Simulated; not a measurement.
# Au3LuB, r2SCAN: a self-consistent calculation at fixed positions

Program: an electronic-structure code (development build), plane waves with its own PAW datasets. The cell is a known structure type with other elements put in, at an estimated volume. It was generated, and needn't be a real material.

## Input

Lengths are in Å, energies in eV and positions fractional. Keys for the starting density, mixing and convergence are left out.

```yaml
crystal:
  lattice:
    - [4.334329, 0.0, 0.0]
    - [0.0, 4.334329, 0.0]
    - [0.0, 0.0, 4.334329]
  atoms:
    - { symbol: Au, position: [0.0, 0.5, 0.5] }
    - { symbol: Au, position: [0.5, 0.0, 0.5] }
    - { symbol: Au, position: [0.5, 0.5, 0.0] }
    - { symbol: Lu, position: [0.0, 0.0, 0.0] }
    - { symbol: B, position: [0.5, 0.5, 0.5] }
kpoints:
  mp_grid: { grid: [4, 4, 4], shift: [0.5, 0.5, 0.5] }
magnetization:
  spin_polarized: false
scf:
  occupations: { method: fermi_dirac }
  lower_state_search: "off"
hamiltonian:
  pseudopotentials: { kind: paw }
  xc: r2scan
basis:
  ecutwfc: 500
```

## Result

- Free energy: -54391.7134 eV per cell, -10878.3427 eV per atom (its zero depends on the PAW datasets)
- Energy extrapolated to zero smearing: -54391.6726 eV per cell
- Valence electrons: 85
- k-points at the start of the run: 4
- Spin: not polarised

Electrons near each atom are the smooth valence density's integral over a sphere (radii in Å: Au 1.40, Lu 1.40, B 1.15). The spheres may overlap, only waves up to 11 Å⁻¹ are summed, and the values aren't ionic charges.

| Atom | Electrons |
|---|---|
| Au 1 | 18.15 |
| Au 2 | 18.15 |
| Au 3 | 18.15 |
| Lu 4 | 22.78 |
| B 5 | 3.23 |

Long-wave Fourier components of the smooth valence density, as its integral over the cell times exp(-iG·r), in electrons:

| h k l | d, Å | Re | Im |
|---|---|---|---|
| 0 0 1 | 4.334 | 3.32 | 0.00 |
| 0 1 0 | 4.334 | 3.32 | 0.00 |
| 1 0 0 | 4.334 | 3.32 | 0.00 |
| 0 1 1 | 3.065 | 6.75 | 0.00 |
| 0 1 -1 | 3.065 | 6.75 | 0.00 |
| 1 0 1 | 3.065 | 6.75 | 0.00 |
| 1 0 -1 | 3.065 | 6.75 | 0.00 |
| 1 1 0 | 3.065 | 6.75 | 0.00 |
| 1 -1 0 | 3.065 | 6.75 | 0.00 |
| 1 1 1 | 2.502 | 43.4 | 0.00 |
| 1 1 -1 | 2.502 | 43.4 | 0.00 |
| 1 -1 1 | 2.502 | 43.4 | 0.00 |
| 1 -1 -1 | 2.502 | 43.4 | 0.00 |
| 0 0 2 | 2.167 | 38.2 | 0.00 |

This state isn't known to be the ground state.
